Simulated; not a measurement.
# Si8Pd8Yb, a composed functional: a self-consistent calculation at fixed positions

Program: an electronic-structure code (development build), plane waves with its own PAW datasets. The system is an isolated atom, molecule or cluster in a periodic box.

## Input

Lengths are in Å, energies in eV and positions fractional. Keys for the starting density, mixing and convergence are left out.

```yaml
crystal:
  lattice:
    - [14.837823, 0.0, 0.0]
    - [0.0, 14.837823, 0.0]
    - [0.0, 0.0, 14.837823]
  atoms:
    - { symbol: Si, position: [0.361802478, 0.361802478, 0.583287782] }
    - { symbol: Pd, position: [0.361802478, 0.5, 0.333424436] }
    - { symbol: Pd, position: [0.5, 0.361802478, 0.333424436] }
    - { symbol: Si, position: [0.361802478, 0.361802478, 0.416712218] }
    - { symbol: Pd, position: [0.5, 0.361802478, 0.666575564] }
    - { symbol: Si, position: [0.638197522, 0.361802478, 0.583287782] }
    - { symbol: Pd, position: [0.638197522, 0.5, 0.333424436] }
    - { symbol: Si, position: [0.638197522, 0.361802478, 0.416712218] }
    - { symbol: Pd, position: [0.361802478, 0.5, 0.666575564] }
    - { symbol: Si, position: [0.361802478, 0.638197522, 0.583287782] }
    - { symbol: Pd, position: [0.5, 0.638197522, 0.333424436] }
    - { symbol: Si, position: [0.361802478, 0.638197522, 0.416712218] }
    - { symbol: Pd, position: [0.5, 0.638197522, 0.666575564] }
    - { symbol: Pd, position: [0.638197522, 0.5, 0.666575564] }
    - { symbol: Si, position: [0.638197522, 0.638197522, 0.583287782] }
    - { symbol: Yb, position: [0.5, 0.5, 0.5] }
    - { symbol: Si, position: [0.638197522, 0.638197522, 0.416712218] }
kpoints:
  mp_grid: { grid: [1, 1, 1], shift: [0.0, 0.0, 0.0] }
magnetization:
  spin_polarized: false
scf:
  occupations: { method: cold, width: 0.0508 }
  lower_state_search: standard
hamiltonian:
  pseudopotentials: { kind: paw }
  xc: { exchange: r2scan, correlation: pbe }
basis:
  ecutwfc: 500
```

## Result

- Free energy: -74783.5302 eV per cell, -4399.0312 eV per atom (its zero depends on the PAW datasets)
- Energy extrapolated to zero smearing: -74783.5302 eV per cell
- Valence electrons: 200
- k-points at the start of the run: 1
- Spin: not polarised

Electrons near each atom are the smooth valence density's integral over a sphere (radii in Å: Si 1.40, Pd 1.40, Yb 1.40). The spheres may overlap, only waves up to 11 Å⁻¹ are summed, and the values aren't ionic charges.

| Atom | Electrons |
|---|---|
| Si 1 | 3.21 |
| Pd 2 | 17.25 |
| Pd 3 | 17.25 |
| Si 4 | 3.21 |
| Pd 5 | 17.25 |
| Si 6 | 3.21 |
| Pd 7 | 17.25 |
| Si 8 | 3.21 |
| Pd 9 | 17.25 |
| Si 10 | 3.21 |
| Pd 11 | 17.25 |
| Si 12 | 3.21 |
| Pd 13 | 17.25 |
| Pd 14 | 17.25 |
| Si 15 | 3.21 |
| Yb 16 | 21.92 |
| Si 17 | 3.21 |

Long-wave Fourier components of the smooth valence density, as its integral over the cell times exp(-iG·r), in electrons:

| h k l | d, Å | Re | Im |
|---|---|---|---|
| 0 0 1 | 14.838 | -121 | 0.00 |
| 0 1 0 | 14.838 | -159 | 0.00 |
| 1 0 0 | 14.838 | -159 | 0.00 |
| 0 1 1 | 10.492 | 96.3 | 0.00 |
| 0 1 -1 | 10.492 | 96.3 | 0.00 |
| 1 0 1 | 10.492 | 96.3 | 0.00 |
| 1 0 -1 | 10.492 | 96.3 | 0.00 |
| 1 1 0 | 10.492 | 124 | 0.00 |
| 1 -1 0 | 10.492 | 124 | 0.00 |
| 1 1 1 | 8.567 | -76.4 | 0.00 |
| 1 1 -1 | 8.567 | -76.4 | 0.00 |
| 1 -1 1 | 8.567 | -76.4 | 0.00 |
| 1 -1 -1 | 8.567 | -76.4 | 0.00 |
| 0 0 2 | 7.419 | -31.2 | 0.00 |

This state isn't known to be the ground state.
